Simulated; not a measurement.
# KCoF3, PBE +U with spin-orbit coupling: a self-consistent calculation at fixed positions

Program: an electronic-structure code (development build), plane waves with its own PAW datasets. The cell is a known structure type with other elements put in, then strained and with its atoms displaced. It was generated, and needn't be a real material.

## Input

Lengths are in Å, energies in eV and positions fractional. Keys for the starting density, mixing and convergence are left out.

```yaml
crystal:
  lattice:
    - [4.01372, -0.109585, -0.107979]
    - [-0.109585, 3.927121, -0.022286]
    - [-0.107979, -0.022286, 4.023542]
  atoms:
    - { symbol: K, position: [0.499087, 0.503651, 0.50187] }
    - { symbol: Co, position: [0.052452, 0.908938, 0.950806], spin: 3, spin_axis: [-0.02683, -0.00554, 0.99962] }
    - { symbol: F, position: [0.567047, 0.955223, 0.980816] }
    - { symbol: F, position: [0.98823, 0.479345, 0.978259] }
    - { symbol: F, position: [0.991934, 0.96751, 0.4539] }
kpoints:
  mp_grid: { grid: [5, 5, 5], shift: [0.0, 0.0, 0.5] }
magnetization:
  noncollinear: true
  spin_orbit: true
scf:
  occupations: { method: fermi_dirac, width: 0.062 }
hamiltonian:
  pseudopotentials: { kind: paw_fr }
  xc: pbe
  hubbard:
    projectors: all-electron-ortho-atomic
    sites: [{ species: Co, l: d, u_eff: 5.96 }]
basis:
  ecutwfc: 420
```

## Result

- Free energy: -9089.8992 eV per cell, -1817.9798 eV per atom (its zero depends on the PAW datasets)
- Energy extrapolated to zero smearing: -9089.8992 eV per cell
- Valence electrons: 47
- k-points at the start of the run: 125
- Spin: spinor wavefunctions
- Total spin moment of the cell: about (0.1, 3.0, 0.0) μB

Electrons near each atom are the smooth valence density's integral over a sphere (radii in Å: K 1.40, Co 1.39, F 0.96). The spheres may overlap, only waves up to 11 Å⁻¹ are summed, and the values aren't ionic charges. The spin moments are the program's own, under a smooth weight round each atom that overlaps its neighbours', so an atom can show some of a neighbour's spin and they needn't add up to the total.

| Atom | Electrons | Spin moment (x, y, z), μB |
|---|---|---|
| K 1 | 7.89 | 0.00, 0.00, 0.00 |
| Co 2 | 17.13 | 0.13, 2.66, 0.02 |
| F 3 | 6.76 | 0.01, 0.23, 0.00 |
| F 4 | 6.84 | 0.02, 0.39, 0.00 |
| F 5 | 6.75 | 0.01, 0.21, 0.00 |

Eigenvalues of the Hubbard occupation matrices (spin and orbital together):

- Co 2 3d: 0.04 0.08 0.11 0.99 1.00 1.00 1.00 1.00 1.00 1.00

Long-wave Fourier components of the smooth valence density, as its integral over the cell times exp(-iG·r), in electrons:

| h k l | d, Å | Re | Im |
|---|---|---|---|
| 0 0 1 | 4.019 | 13.3 | 4.12 |
| 1 0 0 | 4.005 | 13.6 | -1.21 |
| 0 1 0 | 3.922 | 11.3 | 9.79 |
| 1 0 -1 | 2.917 | 10.2 | -3.47 |
| 1 -1 0 | 2.884 | 8.22 | -6.47 |
| 0 1 -1 | 2.826 | 11.0 | 4.44 |
| 0 1 1 | 2.788 | 7.41 | 7.28 |
| 1 0 1 | 2.763 | 11.7 | 0.63 |
| 1 1 0 | 2.727 | 10.8 | 3.75 |
| 1 -1 -1 | 2.376 | -12.2 | -4.03 |
| 1 -1 1 | 2.311 | -7.92 | -4.53 |
| 1 1 -1 | 2.307 | -6.71 | 0.34 |
| 1 1 1 | 2.210 | -7.06 | 1.87 |
| 0 0 2 | 2.010 | 21.9 | 9.77 |

This state isn't known to be the ground state.
